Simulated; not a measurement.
# Lu2Cl6, r2SCAN: a self-consistent calculation at fixed positions

Program: an electronic-structure code (development build), plane waves with its own PAW datasets. The cell is a known structure type with other elements put in, then strained and with its atoms displaced. It was generated, and needn't be a real material.

## Input

Lengths are in Å, energies in eV and positions fractional. Keys for the starting density, mixing and convergence are left out.

```yaml
crystal:
  lattice:
    - [3.701024, 6.331572, -0.155344]
    - [-3.609559, 6.278764, -0.1472]
    - [-0.004622, -0.099129, 4.273613]
  atoms:
    - { symbol: Lu, position: [0.341681, 0.308276, 0.173877] }
    - { symbol: Lu, position: [0.666922, 0.662586, 0.786314] }
    - { symbol: Cl, position: [0.402448, 0.880408, 0.227358] }
    - { symbol: Cl, position: [0.109842, 0.2739, 0.726212] }
    - { symbol: Cl, position: [0.728093, 0.382757, 0.298838] }
    - { symbol: Cl, position: [0.602889, 0.08881, 0.752965] }
    - { symbol: Cl, position: [0.929763, 0.708092, 0.220917] }
    - { symbol: Cl, position: [0.372671, 0.563889, 0.7875] }
kpoints:
  mp_grid: { grid: [3, 3, 4], shift: [0.0, 0.0, 0.5] }
magnetization:
  spin_polarized: false
scf:
  occupations: { method: methfessel_paxton, width: 0.1332 }
  lower_state_search: "off"
hamiltonian:
  pseudopotentials: { kind: paw }
  xc: r2scan
basis:
  ecutwfc: 500
```

## Result

- Free energy: -36007.2177 eV per cell, -4500.9022 eV per atom (its zero depends on the PAW datasets)
- Energy extrapolated to zero smearing: -36007.2177 eV per cell
- Valence electrons: 92
- k-points at the start of the run: 18
- Spin: not polarised

Electrons near each atom are the smooth valence density's integral over a sphere (radii in Å: Lu 1.40, Cl 1.28). The spheres may overlap, only waves up to 11 Å⁻¹ are summed, and the values aren't ionic charges.

| Atom | Electrons |
|---|---|
| Lu 1 | 22.64 |
| Lu 2 | 22.63 |
| Cl 3 | 6.28 |
| Cl 4 | 6.26 |
| Cl 5 | 6.26 |
| Cl 6 | 6.30 |
| Cl 7 | 6.22 |
| Cl 8 | 6.33 |

Long-wave Fourier components of the smooth valence density, as the integral over the cell of the density times exp(-iG·r), in electrons:

| h k l | d, Å | Re | Im |
|---|---|---|---|
| 1 0 0 | 6.363 | -27.8 | 1.21 |
| 1 1 0 | 6.300 | -25.3 | -2.78 |
| 0 1 0 | 6.284 | -22.5 | -2.68 |
| 0 0 1 | 4.270 | 14.5 | 1.91 |
| 2 1 0 | 3.664 | 27.1 | 2.61 |
| 1 -1 0 | 3.655 | 30.7 | -3.60 |
| 1 2 0 | 3.619 | 26.3 | 6.30 |
| 1 1 -1 | 3.615 | -30.3 | 4.41 |
| 1 0 -1 | 3.588 | 15.2 | -2.21 |
| 0 1 -1 | 3.568 | 16.9 | 1.99 |
| 1 0 1 | 3.505 | -30.4 | -8.00 |
| 0 1 1 | 3.496 | -26.4 | -4.72 |
| 1 1 1 | 3.460 | 15.3 | 5.56 |
| 2 0 0 | 3.181 | -14.2 | 2.70 |

This state isn't known to be the ground state.
